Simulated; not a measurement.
# Hg2I4, PBE: a self-consistent calculation at fixed positions

Program: an electronic-structure code (development build), plane waves with its own PAW datasets. The cell is a known structure type with other elements put in, at an estimated volume. It was generated, and needn't be a real material.

## Input

Lengths are in Å, energies in eV and positions fractional. Keys for the starting density, mixing and convergence are left out.

```yaml
crystal:
  lattice:
    - [2.496712, 3.665695, 0.0]
    - [2.496712, -3.665695, 0.0]
    - [0.0, 0.0, -13.439263]
  atoms:
    - { symbol: Hg, position: [0.333, 0.667, 0.0] }
    - { symbol: Hg, position: [0.667, 0.333, 0.5] }
    - { symbol: I, position: [0.061, 0.939, 0.866] }
    - { symbol: I, position: [0.939, 0.061, 0.366] }
    - { symbol: I, position: [0.395, 0.605, 0.634] }
    - { symbol: I, position: [0.605, 0.395, 0.134] }
kpoints:
  mp_grid: { grid: [4, 4, 2], shift: [0.5, 0.5, 0.0] }
magnetization:
  spin_polarized: false
scf:
  occupations: { method: fermi_dirac }
  lower_state_search: "off"
hamiltonian:
  pseudopotentials: { kind: paw }
  xc: pbe
basis:
  ecutwfc: 420
```

## Result

- Free energy: -57680.2520 eV per cell, -9613.3753 eV per atom (its zero depends on the PAW datasets)
- Energy extrapolated to zero smearing: -57680.2520 eV per cell
- Valence electrons: 108
- k-points at the start of the run: 12
- Spin: not polarised

Electrons near each atom are the smooth valence density's integral over a sphere (radii in Å: Hg 1.40, I 1.40). The spheres may overlap, only waves up to 11 Å⁻¹ are summed, and the values aren't ionic charges.

| Atom | Electrons |
|---|---|
| Hg 1 | 18.50 |
| Hg 2 | 18.50 |
| I 3 | 15.06 |
| I 4 | 15.06 |
| I 5 | 15.06 |
| I 6 | 15.06 |

Long-wave Fourier components of the smooth valence density, as its integral over the cell times exp(-iG·r), in electrons:

| h k l | d, Å | Re | Im |
|---|---|---|---|
| 0 0 2 | 6.720 | 29.0 | 0.00 |
| 0 1 0 | 4.127 | -11.8 | 0.00 |
| 1 0 0 | 4.127 | -11.8 | 0.00 |
| 0 1 1 | 3.945 | -18.1 | 22.0 |
| 0 1 -1 | 3.945 | 18.1 | 22.0 |
| 1 0 1 | 3.945 | 18.1 | -22.0 |
| 1 0 -1 | 3.945 | -18.1 | -22.0 |
| 1 -1 0 | 3.666 | 8.42 | 0.00 |
| 1 -1 1 | 3.537 | -4.61 | -1.25 |
| 1 -1 -1 | 3.537 | 4.61 | -1.25 |
| 0 1 2 | 3.517 | -14.2 | 39.0 |
| 0 1 -2 | 3.517 | -14.2 | -39.0 |
| 1 0 2 | 3.517 | -14.2 | 39.0 |
| 1 0 -2 | 3.517 | -14.2 | -39.0 |

This state isn't known to be the ground state.
